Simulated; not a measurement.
# Se8Re4, PBE: a self-consistent calculation at fixed positions

Program: an electronic-structure code (development build), plane waves with its own PAW datasets. The cell is strained, with displaced atoms. It was generated, and needn't be a real material.

## Input

Lengths are in Å, energies in eV and positions fractional. Keys for the starting density, mixing and convergence are left out.

```yaml
crystal:
  lattice:
    - [7.014516, -0.005947, -0.007206]
    - [-1.780428, 6.395319, -0.114801]
    - [-0.225692, -3.531967, 5.930546]
  atoms:
    - { symbol: Se, position: [0.707571, 0.488933, 0.133216] }
    - { symbol: Se, position: [0.298571, 0.507621, 0.892312] }
    - { symbol: Se, position: [0.231389, 0.488016, 0.364453] }
    - { symbol: Se, position: [0.772491, 0.487767, 0.619743] }
    - { symbol: Re, position: [0.494481, 0.295201, 0.314663] }
    - { symbol: Re, position: [0.496316, 0.689643, 0.713215] }
    - { symbol: Se, position: [0.215201, 0.994075, 0.375547] }
    - { symbol: Se, position: [0.787825, 0.020811, 0.621171] }
    - { symbol: Re, position: [0.498721, 0.77562, 0.31805] }
    - { symbol: Re, position: [0.511646, 0.26996, 0.711088] }
    - { symbol: Se, position: [0.717536, 0.989441, 0.103493] }
    - { symbol: Se, position: [0.296666, 0.037946, 0.900409] }
kpoints:
  mp_grid: { grid: [3, 4, 3], shift: [0.0, 0.5, 0.0] }
magnetization:
  spin_polarized: false
scf:
  occupations: { method: fermi_dirac }
  lower_state_search: "off"
hamiltonian:
  pseudopotentials: { kind: paw }
  xc: pbe
basis:
  ecutwfc: 420
```

## Result

- Free energy: -87227.2466 eV per cell, -7268.9372 eV per atom (its zero depends on the PAW datasets)
- Energy extrapolated to zero smearing: -87227.2063 eV per cell
- Valence electrons: 188
- k-points at the start of the run: 18
- Spin: not polarised

Electrons near each atom are the smooth valence density's integral over a sphere (radii in Å: Se 1.40, Re 1.40). The spheres may overlap, only waves up to 11 Å⁻¹ are summed, and the values aren't ionic charges.

| Atom | Electrons |
|---|---|
| Se 1 | 15.14 |
| Se 2 | 15.33 |
| Se 3 | 15.26 |
| Se 4 | 15.39 |
| Re 5 | 13.87 |
| Re 6 | 13.77 |
| Se 7 | 15.01 |
| Se 8 | 15.02 |
| Re 9 | 13.67 |
| Re 10 | 13.84 |
| Se 11 | 15.00 |
| Se 12 | 15.01 |

Long-wave Fourier components of the smooth valence density, as its integral over the cell times exp(-iG·r), in electrons:

| h k l | d, Å | Re | Im |
|---|---|---|---|
| 1 0 0 | 6.619 | -57.2 | 0.47 |
| 0 0 1 | 5.865 | -12.7 | -1.65 |
| 0 1 -1 | 5.788 | -0.53 | 3.14 |
| 0 1 0 | 5.434 | -7.92 | -6.53 |
| 1 -1 0 | 5.105 | 10.5 | -0.15 |
| 1 0 -1 | 4.904 | 2.45 | -0.65 |
| 1 -1 1 | 4.731 | -0.12 | 2.93 |
| 1 1 -1 | 4.060 | -4.89 | -1.97 |
| 1 0 1 | 4.009 | -7.80 | -3.60 |
| 1 1 0 | 3.651 | 9.90 | 0.96 |
| 0 1 -2 | 3.451 | 12.7 | -1.22 |
| 2 -1 0 | 3.361 | -5.38 | -3.65 |
| 1 -1 -1 | 3.329 | 0.93 | 0.10 |
| 2 0 0 | 3.309 | -46.4 | 3.36 |

This state isn't known to be the ground state.
